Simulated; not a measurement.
# Fe2K2S4, a composed functional: a self-consistent calculation at fixed positions

Program: an electronic-structure code (development build), plane waves with its own PAW datasets. The cell is strained, with displaced atoms. It was generated, and needn't be a real material.

## Input

Lengths are in Å, energies in eV and positions fractional. Keys for the starting density, mixing and convergence are left out.

```yaml
crystal:
  lattice:
    - [3.463715, 5.622398, 0.049626]
    - [3.538332, -5.669216, 0.030651]
    - [2.066805, -0.02258, -4.945919]
  atoms:
    - { symbol: Fe, position: [0.993895, 0.992507, 0.754888] }
    - { symbol: Fe, position: [0.996521, 0.994504, 0.256226] }
    - { symbol: K, position: [0.348793, 0.648942, 0.745721] }
    - { symbol: K, position: [0.654486, 0.353448, 0.249549] }
    - { symbol: S, position: [0.315729, 0.086213, 0.874212] }
    - { symbol: S, position: [0.911263, 0.686165, 0.629341] }
    - { symbol: S, position: [0.682168, 0.919127, 0.125852] }
    - { symbol: S, position: [0.08882, 0.318177, 0.379831] }
kpoints:
  mp_grid: { grid: [3, 3, 4], shift: [0.0, 0.0, 0.0] }
magnetization:
  spin_polarized: false
scf:
  occupations: { method: fermi_dirac, width: 0.0593 }
  lower_state_search: "off"
hamiltonian:
  pseudopotentials: { kind: paw }
  xc: { exchange: { b88: 0.22, rpw86: 0.78 }, correlation: vwn5 }
basis:
  ecutwfc: 420
```

## Result

- Free energy: -15936.4832 eV per cell, -1992.0604 eV per atom (its zero depends on the PAW datasets)
- Energy extrapolated to zero smearing: -15936.4245 eV per cell
- Valence electrons: 74
- k-points at the start of the run: 19
- Spin: not polarised

Electrons near each atom are the smooth valence density's integral over a sphere (radii in Å: Fe 1.40, K 1.40, S 1.32). The spheres may overlap, only waves up to 11 Å⁻¹ are summed, and the values aren't ionic charges.

| Atom | Electrons |
|---|---|
| Fe 1 | 15.92 |
| Fe 2 | 15.84 |
| K 3 | 7.83 |
| K 4 | 7.84 |
| S 5 | 5.34 |
| S 6 | 5.39 |
| S 7 | 5.35 |
| S 8 | 5.32 |

Long-wave Fourier components of the smooth valence density, as its integral over the cell times exp(-iG·r), in electrons:

| h k l | d, Å | Re | Im |
|---|---|---|---|
| 0 1 0 | 5.654 | 24.3 | 1.13 |
| 1 -1 0 | 5.645 | 26.5 | -0.23 |
| 1 0 0 | 5.601 | 24.5 | 0.91 |
| 0 0 1 | 4.969 | -0.33 | 0.17 |
| 0 1 1 | 4.545 | -5.65 | -0.06 |
| 1 0 1 | 4.506 | 5.39 | 0.30 |
| 1 -1 -1 | 3.737 | 0.97 | -0.56 |
| 1 -1 1 | 3.723 | -1.49 | -0.09 |
| 1 1 1 | 3.353 | -0.72 | -0.05 |
| 1 -2 0 | 3.272 | 31.7 | -1.22 |
| 1 1 0 | 3.246 | 24.8 | 1.62 |
| 0 1 -1 | 3.242 | 16.0 | -0.13 |
| 2 -1 0 | 3.241 | 32.1 | 0.19 |
| 1 0 -1 | 3.236 | -15.7 | 0.14 |

This state isn't known to be the ground state.
